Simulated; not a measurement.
# ThGe, a composed functional: a self-consistent calculation at fixed positions

Program: an electronic-structure code (development build), plane waves with its own PAW datasets. The cell matches entry 1537914 of the Crystallography Open Database, at 1.004 times its volume per atom.

## Input

Lengths are in Å, energies in eV and positions fractional. Keys for the starting density, mixing and convergence are left out.

```yaml
crystal:
  lattice:
    - [0.0, 3.02655025, 3.02655025]
    - [3.02655025, 0.0, 3.02655025]
    - [3.02655025, 3.02655025, 0.0]
  atoms:
    - { symbol: Th, position: [0.5, 0.5, 0.5] }
    - { symbol: Ge, position: [0.0, 0.0, 0.0] }
kpoints:
  mp_grid: { grid: [5, 5, 5], shift: [0.0, 0.0, 0.0] }
magnetization:
  spin_polarized: false
scf:
  occupations: { method: fermi_dirac }
  lower_state_search: "off"
hamiltonian:
  pseudopotentials: { kind: paw }
  xc: { exchange: { pbe: 0.89, rpbe: 0.11 }, correlation: pbesol }
basis:
  ecutwfc: 420
```

## Result

- Free energy: -17556.6932 eV per cell, -8778.3466 eV per atom (its zero depends on the PAW datasets)
- Energy extrapolated to zero smearing: -17556.6743 eV per cell
- Valence electrons: 26
- k-points at the start of the run: 10
- Spin: not polarised

Electrons near each atom are the smooth valence density's integral over a sphere (radii in Å: Th 1.40, Ge 1.40). The spheres may overlap, only waves up to 11 Å⁻¹ are summed, and the values aren't ionic charges.

| Atom | Electrons |
|---|---|
| Th 1 | 8.49 |
| Ge 2 | 13.17 |

Long-wave Fourier components of the smooth valence density, as its integral over the cell times exp(-iG·r), in electrons:

| h k l | d, Å | Re | Im |
|---|---|---|---|
| 0 0 1 | 3.495 | 5.61 | 0.00 |
| 0 1 0 | 3.495 | 5.61 | 0.00 |
| 1 0 0 | 3.495 | 5.61 | 0.00 |
| 1 1 1 | 3.495 | 5.61 | 0.00 |
| 0 1 1 | 3.027 | 13.6 | 0.00 |
| 1 0 1 | 3.027 | 13.6 | 0.00 |
| 1 1 0 | 3.027 | 13.6 | 0.00 |
| 0 1 -1 | 2.140 | 9.10 | 0.00 |
| 1 0 -1 | 2.140 | 9.10 | 0.00 |
| 1 1 2 | 2.140 | 9.10 | 0.00 |
| 1 2 1 | 2.140 | 9.10 | 0.00 |
| 1 -1 0 | 2.140 | 9.10 | 0.00 |
| 2 1 1 | 2.140 | 9.10 | 0.00 |
| 0 1 2 | 1.825 | 6.09 | 0.00 |

This state isn't known to be the ground state.
